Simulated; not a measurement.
# EuPd5, PBE: a self-consistent calculation at fixed positions

Program: an electronic-structure code (development build), plane waves with its own PAW datasets. The cell is a known structure type with other elements put in, at an estimated volume. It was generated, and needn't be a real material.

## Input

Lengths are in Å, energies in eV and positions fractional. Keys for the starting density, mixing and convergence are left out.

```yaml
crystal:
  lattice:
    - [2.659773, 4.60686, 0.0]
    - [-2.659773, 4.60686, 0.0]
    - [0.0, 0.0, 4.365604]
  atoms:
    - { symbol: Eu, position: [0.0, 0.0, 0.0] }
    - { symbol: Pd, position: [0.5, 0.5, 0.5] }
    - { symbol: Pd, position: [0.5, 0.0, 0.5] }
    - { symbol: Pd, position: [0.0, 0.5, 0.5] }
    - { symbol: Pd, position: [0.3333, 0.3334, 0.0] }
    - { symbol: Pd, position: [0.6666, 0.6667, 0.0] }
kpoints:
  mp_grid: { grid: [4, 4, 4], shift: [0.0, 0.0, 0.0] }
magnetization:
  spin_polarized: false
scf:
  occupations: { method: cold, width: 0.0413 }
  lower_state_search: "off"
hamiltonian:
  pseudopotentials: { kind: paw }
  xc: pbe
basis:
  ecutwfc: 420
```

## Result

- Free energy: -43626.3062 eV per cell, -7271.0510 eV per atom (its zero depends on the PAW datasets)
- Energy extrapolated to zero smearing: -43626.3037 eV per cell
- Valence electrons: 107
- k-points at the start of the run: 21
- Spin: not polarised

Electrons near each atom are the smooth valence density's integral over a sphere (radii in Å: Eu 1.40, Pd 1.40). The spheres may overlap, only waves up to 11 Å⁻¹ are summed, and the values aren't ionic charges.

| Atom | Electrons |
|---|---|
| Eu 1 | 14.66 |
| Pd 2 | 17.43 |
| Pd 3 | 17.43 |
| Pd 4 | 17.43 |
| Pd 5 | 17.41 |
| Pd 6 | 17.41 |

Long-wave Fourier components of the smooth valence density, as the integral over the cell of the density times exp(-iG·r), in electrons:

| h k l | d, Å | Re | Im |
|---|---|---|---|
| 0 1 0 | 4.607 | -16.8 | 0.00 |
| 1 0 0 | 4.607 | -16.8 | 0.00 |
| 1 1 0 | 4.607 | -16.8 | 0.00 |
| 0 0 1 | 4.366 | -1.95 | 0.00 |
| 0 1 1 | 3.169 | 10.0 | 0.00 |
| 0 1 -1 | 3.169 | 10.0 | 0.00 |
| 1 0 1 | 3.169 | 10.0 | 0.00 |
| 1 0 -1 | 3.169 | 10.0 | 0.00 |
| 1 1 1 | 3.169 | 10.0 | 0.00 |
| 1 1 -1 | 3.169 | 10.0 | 0.00 |
| 1 -1 0 | 2.660 | 18.8 | 0.01 |
| 1 2 0 | 2.660 | 18.8 | -0.01 |
| 2 1 0 | 2.660 | 18.8 | 0.01 |
| 0 2 0 | 2.303 | 25.0 | 0.01 |

A later search on this cell and these settings reached a state 13 meV per atom lower, so the state above isn't the ground state. Spin polarisation was switched off, and a magnetic state may lie much lower.
